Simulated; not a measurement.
# InKRb2F6, PBE with spin-orbit coupling: a self-consistent calculation at fixed positions

Program: an electronic-structure code (development build), plane waves with its own PAW datasets. The cell is strained, with displaced atoms. It was generated, and needn't be a real material.

## Input

Lengths are in Å, energies in eV and positions fractional. Keys for the starting density, mixing and convergence are left out.

```yaml
crystal:
  lattice:
    - [0.02873, 6.448334, 0.037561]
    - [6.359887, 0.02873, 0.033337]
    - [3.170684, 3.211914, -4.523105]
  atoms:
    - { symbol: In, position: [0.981688, 0.013448, 0.014484] }
    - { symbol: K, position: [0.503573, 0.500214, 0.963432] }
    - { symbol: Rb, position: [0.762441, 0.320014, 0.456336] }
    - { symbol: Rb, position: [0.217212, 0.772243, 0.496843] }
    - { symbol: F, position: [0.263836, 0.820857, 0.969464] }
    - { symbol: F, position: [0.835627, 0.776914, 0.971182] }
    - { symbol: F, position: [0.751321, 0.169457, 0.006904] }
    - { symbol: F, position: [0.20499, 0.233196, 0.998198] }
    - { symbol: F, position: [0.223482, 0.227482, 0.53964] }
    - { symbol: F, position: [0.774931, 0.762795, 0.437343] }
kpoints:
  mp_grid: { grid: [4, 4, 4], shift: [0.5, 0.0, 0.0] }
magnetization:
  noncollinear: true
  spin_orbit: true
scf:
  occupations: { method: gaussian, width: 0.0503 }
hamiltonian:
  pseudopotentials: { kind: paw_fr }
  xc: pbe
basis:
  ecutwfc: 420
```

## Result

- Free energy: -18532.3017 eV per cell, -1853.2302 eV per atom (its zero depends on the PAW datasets)
- Energy extrapolated to zero smearing: -18532.3017 eV per cell
- Valence electrons: 82
- k-points at the start of the run: 32
- Spin: spinor wavefunctions, with every site's spin moment under 0.01 μB

Electrons near each atom are the smooth valence density's integral over a sphere (radii in Å: In 1.40, K 1.40, Rb 1.40, F 0.96). The spheres may overlap, only waves up to 11 Å⁻¹ are summed, and the values aren't ionic charges.

| Atom | Electrons |
|---|---|
| In 1 | 12.51 |
| K 2 | 7.92 |
| Rb 3 | 7.45 |
| Rb 4 | 7.45 |
| F 5 | 6.70 |
| F 6 | 6.75 |
| F 7 | 6.83 |
| F 8 | 6.76 |
| F 9 | 6.69 |
| F 10 | 6.77 |

Long-wave Fourier components of the smooth valence density, as its integral over the cell times exp(-iG·r), in electrons:

| h k l | d, Å | Re | Im |
|---|---|---|---|
| 1 0 0 | 5.293 | 11.8 | 0.71 |
| 0 1 0 | 5.241 | 10.6 | -0.07 |
| 1 0 1 | 5.236 | 10.5 | -1.19 |
| 0 1 1 | 5.191 | 11.5 | -2.44 |
| 0 0 1 | 4.558 | 17.5 | 0.18 |
| 1 1 1 | 4.548 | 17.4 | 4.53 |
| 1 -1 0 | 4.508 | 18.3 | -3.10 |
| 1 1 0 | 3.245 | 11.1 | -0.87 |
| 2 0 1 | 3.224 | 13.4 | 7.07 |
| 1 -1 -1 | 3.206 | 10.7 | 3.40 |
| 1 -1 1 | 3.204 | 11.4 | 5.78 |
| 1 1 2 | 3.195 | 11.4 | 0.86 |
| 0 2 1 | 3.180 | 13.3 | -4.40 |
| 2 1 1 | 2.763 | -11.2 | 1.21 |

This state isn't known to be the ground state.
